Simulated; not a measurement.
# Cs2O6N2, LDA: a self-consistent calculation at fixed positions

Program: an electronic-structure code (development build), plane waves with its own PAW datasets. The cell is a known structure type with other elements put in, then strained and with its atoms displaced. It was generated, and needn't be a real material.

## Input

Lengths are in Å, energies in eV and positions fractional. Keys for the starting density, mixing and convergence are left out.

```yaml
crystal:
  lattice:
    - [5.964711, 0.186307, -0.0843]
    - [0.17033, 5.287778, -0.039653]
    - [-0.071373, -0.036722, 5.131614]
  atoms:
    - { symbol: Cs, position: [0.998298, 0.506133, 0.60008] }
    - { symbol: Cs, position: [0.497191, 0.004285, 0.40999] }
    - { symbol: O, position: [0.998347, 0.998341, 0.262286] }
    - { symbol: O, position: [0.502502, 0.499594, 0.738348] }
    - { symbol: O, position: [0.188226, 0.998696, 0.87182] }
    - { symbol: O, position: [0.815253, 0.002291, 0.869187] }
    - { symbol: O, position: [0.685964, 0.500729, 0.134657] }
    - { symbol: O, position: [0.31412, 0.501118, 0.138856] }
    - { symbol: "N", position: [0.000775, 0.996344, 0.002091] }
    - { symbol: "N", position: [0.493703, 0.504077, 0.003074] }
kpoints:
  mp_grid: { grid: [3, 4, 4], shift: [0.5, 0.0, 0.0] }
magnetization:
  spin_polarized: false
scf:
  occupations: { method: gaussian, width: 0.0151 }
  lower_state_search: "off"
hamiltonian:
  pseudopotentials: { kind: paw }
  xc: lda
basis:
  ecutwfc: 420
```

## Result

- Free energy: -15083.5064 eV per cell, -1508.3506 eV per atom (its zero depends on the PAW datasets)
- Energy extrapolated to zero smearing: -15083.5064 eV per cell
- Valence electrons: 64
- k-points at the start of the run: 26
- Spin: not polarised

Electrons near each atom are the smooth valence density's integral over a sphere (radii in Å: Cs 1.40, O 0.95, N 1.02). The spheres may overlap, only waves up to 11 Å⁻¹ are summed, and the values aren't ionic charges.

| Atom | Electrons |
|---|---|
| Cs 1 | 6.69 |
| Cs 2 | 6.69 |
| O 3 | 5.77 |
| O 4 | 5.72 |
| O 5 | 5.79 |
| O 6 | 5.86 |
| O 7 | 5.80 |
| O 8 | 5.83 |
| N 9 | 6.15 |
| N 10 | 6.05 |

Long-wave Fourier components of the smooth valence density, as the integral over the cell of the density times exp(-iG·r), in electrons:

| h k l | d, Å | Re | Im |
|---|---|---|---|
| 1 0 0 | 5.954 | -0.04 | -0.12 |
| 0 1 0 | 5.279 | 0.01 | 0.35 |
| 0 0 1 | 5.130 | 11.9 | -0.14 |
| 1 1 0 | 4.080 | 15.9 | 0.23 |
| 1 0 -1 | 3.940 | 0.44 | -1.11 |
| 1 0 1 | 3.835 | 0.07 | 0.75 |
| 1 -1 0 | 3.832 | 15.7 | -0.41 |
| 0 1 -1 | 3.704 | 0.18 | 0.17 |
| 0 1 1 | 3.655 | 0.14 | 0.17 |
| 1 1 -1 | 3.239 | 15.8 | 0.14 |
| 1 1 1 | 3.149 | 15.6 | -0.53 |
| 1 -1 -1 | 3.082 | 14.8 | 0.66 |
| 1 -1 1 | 3.058 | 15.0 | -0.23 |
| 2 0 0 | 2.977 | 7.94 | 0.44 |

This state isn't known to be the ground state.
